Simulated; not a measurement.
# HfF2Rh3Fe3, a composed functional +U: a self-consistent calculation at fixed positions

Program: an electronic-structure code (development build), plane waves with its own PAW datasets. The cell is a stack of two films. It was generated, and needn't be a real material.

## Input

Lengths are in Å, energies in eV and positions fractional. Keys for the starting density, mixing and convergence are left out.

```yaml
crystal:
  lattice:
    - [3.441058, -0.002567, -0.038638]
    - [0.97017, 3.23738, 0.025641]
    - [-0.130471, 0.133574, 11.557639]
  atoms:
    - { symbol: Hf, position: [0.434421, 0.579409, 0.162368] }
    - { symbol: F, position: [0.786687, 0.896159, 0.250333] }
    - { symbol: F, position: [0.104918, 0.22237, 0.079254] }
    - { symbol: Rh, position: [0.612407, 0.258249, 0.388577], spin: 3.0 }
    - { symbol: Rh, position: [0.61747, 0.247786, 0.606936], spin: 3.0 }
    - { symbol: Rh, position: [0.614202, 0.233842, 0.815679], spin: 3.0 }
    - { symbol: Fe, position: [0.122174, 0.736828, 0.499445], spin: 3.95 }
    - { symbol: Fe, position: [0.126794, 0.756776, 0.714821], spin: 3.95 }
    - { symbol: Fe, position: [0.138657, 0.736916, 0.923155], spin: 3.95 }
kpoints:
  mp_grid: { grid: [6, 6, 2], shift: [0.5, 0.0, 0.5] }
magnetization:
  spin_polarized: true
scf:
  occupations: { method: methfessel_paxton, width: 0.0145 }
  lower_state_search: "off"
hamiltonian:
  pseudopotentials: { kind: paw }
  xc: { exchange: r2scan, correlation: pbe }
  hubbard:
    projectors: all-electron-ortho-atomic
    sites: [{ species: Fe, l: d, u_eff: 2.44 }]
basis:
  ecutwfc: 500
```

## Result

- Free energy: -50043.1249 eV per cell, -5560.3472 eV per atom (its zero depends on the PAW datasets)
- Valence electrons: 139
- Spin: collinear
- Total spin moment of the cell: about 11.2 μB

Electrons near each atom are the smooth valence density's integral over a sphere (radii in Å: Hf 1.40, F 0.96, Rh 1.40, Fe 1.40). The spheres may overlap, only waves up to 11 Å⁻¹ are summed, and the values aren't ionic charges. The spin moments are the program's own, from other spheres that don't overlap.

| Atom | Electrons | Spin moment, μB |
|---|---|---|
| Hf 1 | 23.97 | -0.28 |
| F 2 | 6.83 | -0.03 |
| F 3 | 6.79 | -0.04 |
| Rh 4 | 16.47 | 0.44 |
| Rh 5 | 16.70 | 0.75 |
| Rh 6 | 16.63 | 0.68 |
| Fe 7 | 15.69 | 3.44 |
| Fe 8 | 15.94 | 3.29 |
| Fe 9 | 15.41 | 3.31 |

Long-wave Fourier components of the smooth valence density, as its integral over the cell times exp(-iG·r), in electrons:

| h k l | d, Å | Re | Im |
|---|---|---|---|
| 0 0 1 | 11.553 | -4.92 | 5.57 |
| 0 0 2 | 5.777 | -7.88 | -8.70 |
| 0 0 3 | 3.851 | -22.6 | -2.79 |
| 1 0 0 | 3.296 | -12.7 | -8.45 |
| 0 1 0 | 3.237 | -11.5 | 7.83 |
| 1 0 -1 | 3.193 | -1.81 | -28.1 |
| 1 0 1 | 3.146 | 4.40 | 1.52 |
| 0 1 1 | 3.136 | -5.33 | 18.9 |
| 0 1 -1 | 3.099 | -7.73 | -1.53 |
| 1 0 -2 | 2.898 | 25.3 | -17.9 |
| 0 0 4 | 2.888 | -12.7 | 16.3 |
| 0 1 2 | 2.852 | 6.54 | 12.0 |
| 1 0 2 | 2.829 | 5.22 | -4.13 |
| 0 1 -2 | 2.797 | -5.54 | -10.9 |

A later search on this cell and these settings reached a state 3.9 meV per atom lower, so the state above isn't the ground state.
